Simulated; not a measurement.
# F6Rb2Co, r2SCAN: a self-consistent calculation at fixed positions

Program: an electronic-structure code (development build), plane waves with its own PAW datasets. The cell is a slab in vacuum. It was generated, and needn't be a real material.

## Input

Lengths are in Å, energies in eV and positions fractional. Keys for the starting density, mixing and convergence are left out.

```yaml
crystal:
  lattice:
    - [6.081471, 0.0, 0.0]
    - [-3.01235, 5.084719, 0.0]
    - [0.0, 0.0, 12.223444]
  atoms:
    - { symbol: F, position: [0.939383, 0.392577, 0.298099] }
    - { symbol: F, position: [0.937301, 0.989201, 0.299075] }
    - { symbol: F, position: [0.683951, 0.904816, 0.130144] }
    - { symbol: F, position: [0.694781, 0.288465, 0.128653] }
    - { symbol: F, position: [0.075118, 0.283811, 0.124244] }
    - { symbol: F, position: [0.559853, 0.022043, 0.294975] }
    - { symbol: Rb, position: [0.467487, 0.469034, 0.320366] }
    - { symbol: Rb, position: [0.161859, 0.838718, 0.107161] }
    - { symbol: Co, position: [0.814993, 0.162043, 0.211084] }
kpoints:
  mp_grid: { grid: [4, 4, 1], shift: [0.0, 0.0, 0.0] }
magnetization:
  spin_polarized: false
scf:
  occupations: { method: fermi_dirac }
  lower_state_search: "off"
hamiltonian:
  pseudopotentials: { kind: paw }
  xc: r2scan
basis:
  ecutwfc: 500
```

## Result

- Free energy: -16549.0357 eV per cell, -1838.7817 eV per atom (its zero depends on the PAW datasets)
- Energy extrapolated to zero smearing: -16548.9077 eV per cell
- Valence electrons: 77
- k-points at the start of the run: 10
- Spin: not polarised

Electrons near each atom are the smooth valence density's integral over a sphere (radii in Å: F 0.96, Rb 1.40, Co 1.39). The spheres may overlap, only waves up to 11 Å⁻¹ are summed, and the values aren't ionic charges.

| Atom | Electrons |
|---|---|
| F 1 | 6.88 |
| F 2 | 6.71 |
| F 3 | 6.84 |
| F 4 | 6.84 |
| F 5 | 6.78 |
| F 6 | 6.81 |
| Rb 7 | 7.45 |
| Rb 8 | 7.45 |
| Co 9 | 21.30 |

Long-wave Fourier components of the smooth valence density, as its integral over the cell times exp(-iG·r), in electrons:

| h k l | d, Å | Re | Im |
|---|---|---|---|
| 0 0 1 | 12.223 | 15.4 | -63.9 |
| 0 0 2 | 6.112 | -33.8 | -17.4 |
| 1 0 0 | 5.232 | 9.97 | 23.2 |
| 1 -1 0 | 5.207 | -13.8 | 21.1 |
| 0 1 0 | 5.085 | 15.2 | -21.9 |
| 1 0 1 | 4.810 | 27.4 | -4.72 |
| 1 0 -1 | 4.810 | -16.5 | 11.9 |
| 1 -1 1 | 4.790 | 12.9 | 15.2 |
| 1 -1 -1 | 4.790 | -26.5 | -8.79 |
| 0 1 1 | 4.695 | -13.9 | -16.6 |
| 0 1 -1 | 4.695 | 26.5 | 9.84 |
| 0 0 3 | 4.074 | -5.38 | 5.60 |
| 1 0 2 | 3.975 | 1.97 | -24.8 |
| 1 0 -2 | 3.975 | -11.7 | -10.7 |

This state isn't known to be the ground state.
